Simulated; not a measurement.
# Ga2Ca2Co2, PBE +U: a self-consistent calculation at fixed positions

Program: an electronic-structure code (development build), plane waves with its own PAW datasets. The cell is a known structure type with other elements put in, at an estimated volume. It was generated, and needn't be a real material.

## Input

Lengths are in Å, energies in eV and positions fractional. Keys for the starting density, mixing and convergence are left out.

```yaml
crystal:
  lattice:
    - [3.57966, 0.0, 0.0]
    - [0.0, 3.57966, 0.0]
    - [0.0, 0.0, 7.578451]
  atoms:
    - { symbol: Ga, position: [0.0, 0.5, 0.0839] }
    - { symbol: Ga, position: [0.5, 0.0, 0.9161] }
    - { symbol: Ca, position: [0.0, 0.5, 0.6503] }
    - { symbol: Ca, position: [0.5, 0.0, 0.3497] }
    - { symbol: Co, position: [0.0, 0.5, 0.33] }
    - { symbol: Co, position: [0.5, 0.0, 0.67] }
kpoints:
  mp_grid: { grid: [5, 5, 3], shift: [0.0, 0.0, 0.0] }
magnetization:
  spin_polarized: false
scf:
  occupations: { method: gaussian, width: 0.0976 }
  lower_state_search: "off"
hamiltonian:
  pseudopotentials: { kind: paw }
  xc: pbe
  hubbard:
    projectors: all-electron-ortho-atomic
    sites: [{ species: Co, l: d, u_eff: 1.61 }]
basis:
  ecutwfc: 420
```

## Result

- Free energy: -21443.1893 eV per cell, -3573.8649 eV per atom (its zero depends on the PAW datasets)
- Energy extrapolated to zero smearing: -21443.1773 eV per cell
- Valence electrons: 80
- k-points at the start of the run: 12
- Spin: not polarised

Electrons near each atom are the smooth valence density's integral over a sphere (radii in Å: Ga 1.40, Ca 1.40, Co 1.39). The spheres may overlap, only waves up to 11 Å⁻¹ are summed, and the values aren't ionic charges.

| Atom | Electrons |
|---|---|
| Ga 1 | 12.69 |
| Ga 2 | 12.69 |
| Ca 3 | 9.08 |
| Ca 4 | 9.08 |
| Co 5 | 17.35 |
| Co 6 | 17.35 |

Eigenvalues of the Hubbard occupation matrices (for one spin):

- Co 5 3d: 0.81 0.81 0.83 0.89 0.94
- Co 6 3d: 0.81 0.81 0.83 0.89 0.94

Long-wave Fourier components of the smooth valence density, as its integral over the cell times exp(-iG·r), in electrons:

| h k l | d, Å | Re | Im |
|---|---|---|---|
| 0 0 1 | 7.579 | -5.13 | 0.00 |
| 0 0 2 | 3.789 | -9.51 | 0.00 |
| 0 1 1 | 3.237 | 0.00 | 23.0 |
| 0 1 -1 | 3.237 | 0.00 | -23.0 |
| 1 0 1 | 3.237 | 0.00 | -23.0 |
| 1 0 -1 | 3.237 | 0.00 | 23.0 |
| 0 1 2 | 2.602 | 0.00 | 4.20 |
| 0 1 -2 | 2.602 | 0.00 | -4.20 |
| 1 0 2 | 2.602 | 0.00 | -4.20 |
| 1 0 -2 | 2.602 | 0.00 | 4.20 |
| 1 1 0 | 2.531 | -49.0 | 0.00 |
| 1 -1 0 | 2.531 | -49.0 | 0.00 |
| 0 0 3 | 2.526 | 32.0 | 0.00 |
| 1 1 1 | 2.401 | 2.32 | 0.00 |

This state isn't known to be the ground state.
